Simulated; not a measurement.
# SnMnF6, r2SCAN +U: a self-consistent calculation at fixed positions

Program: an electronic-structure code (development build), plane waves with its own PAW datasets. The cell is strained, with displaced atoms. It was generated, and needn't be a real material.

## Input

Lengths are in Å, energies in eV and positions fractional. Keys for the starting density, mixing and convergence are left out.

```yaml
crystal:
  lattice:
    - [2.676042, 4.690172, -0.047074]
    - [-2.538742, 4.610902, 0.011178]
    - [-0.096502, -3.118409, 4.568208]
  atoms:
    - { symbol: Sn, position: [0.060369, 0.017254, 0.011577] }
    - { symbol: Mn, position: [0.499038, 0.520899, 0.520052] }
    - { symbol: F, position: [0.471137, 0.769483, 0.293718] }
    - { symbol: F, position: [0.077665, 0.422976, 0.292442] }
    - { symbol: F, position: [0.858028, 0.979827, 0.245385] }
    - { symbol: F, position: [0.573298, 0.205004, 0.792581] }
    - { symbol: F, position: [0.969005, 0.525764, 0.717928] }
    - { symbol: F, position: [0.203306, 0.027487, 0.740108] }
kpoints:
  mp_grid: { grid: [4, 4, 4], shift: [0.0, 0.5, 0.0] }
magnetization:
  spin_polarized: true
scf:
  occupations: { method: fermi_dirac }
hamiltonian:
  pseudopotentials: { kind: paw }
  xc: r2scan
  hubbard:
    projectors: atomic
    sites: [{ species: Mn, l: d, u: 6.91, j: 0.9 }]
basis:
  ecutwfc: 500
```

## Result

- Free energy: -14801.7882 eV per cell, -1850.2235 eV per atom (its zero depends on the PAW datasets)
- Energy extrapolated to zero smearing: -14801.7882 eV per cell
- Valence electrons: 71
- k-points at the start of the run: 32
- Spin: collinear
- Total spin moment of the cell: about 5.0 μB

Electrons near each atom are the smooth valence density's integral over a sphere (radii in Å: Sn 1.40, Mn 1.40, F 0.96). The spheres may overlap, only waves up to 11 Å⁻¹ are summed, and the values aren't ionic charges. The spin moments are the program's own, from other spheres that don't overlap.

| Atom | Electrons | Spin moment, μB |
|---|---|---|
| Sn 1 | 12.14 | 0.00 |
| Mn 2 | 13.54 | 4.32 |
| F 3 | 6.71 | 0.01 |
| F 4 | 6.75 | 0.00 |
| F 5 | 6.67 | 0.00 |
| F 6 | 6.67 | 0.00 |
| F 7 | 6.66 | 0.00 |
| F 8 | 6.69 | 0.01 |

Eigenvalues of the Hubbard occupation matrices (spin up; spin down):

- Mn 2 3d: 0.99 1.00 1.00 1.00 1.00; 0.02 0.02 0.02 0.06 0.08

Long-wave Fourier components of the smooth valence density, as its integral over the cell times exp(-iG·r), in electrons:

| h k l | d, Å | Re | Im |
|---|---|---|---|
| 0 0 1 | 4.555 | -5.00 | 0.86 |
| 1 1 -1 | 4.411 | 0.63 | 1.94 |
| 1 0 0 | 4.334 | 3.11 | -4.85 |
| 0 1 0 | 4.285 | 1.29 | -1.48 |
| 1 0 -1 | 3.861 | 14.9 | 1.62 |
| 1 1 0 | 3.831 | 12.8 | -6.85 |
| 0 1 -1 | 3.726 | 13.7 | -3.03 |
| 1 1 -2 | 2.763 | 21.9 | -0.17 |
| 0 1 1 | 2.739 | 27.2 | -5.88 |
| 1 0 1 | 2.714 | 16.6 | -3.40 |
| 2 1 -1 | 2.700 | -2.63 | -2.41 |
| 1 2 -1 | 2.630 | 1.62 | -2.94 |
| 1 -1 0 | 2.606 | 9.61 | 1.90 |
| 1 0 -2 | 2.375 | -7.40 | 1.60 |

This state isn't known to be the ground state.
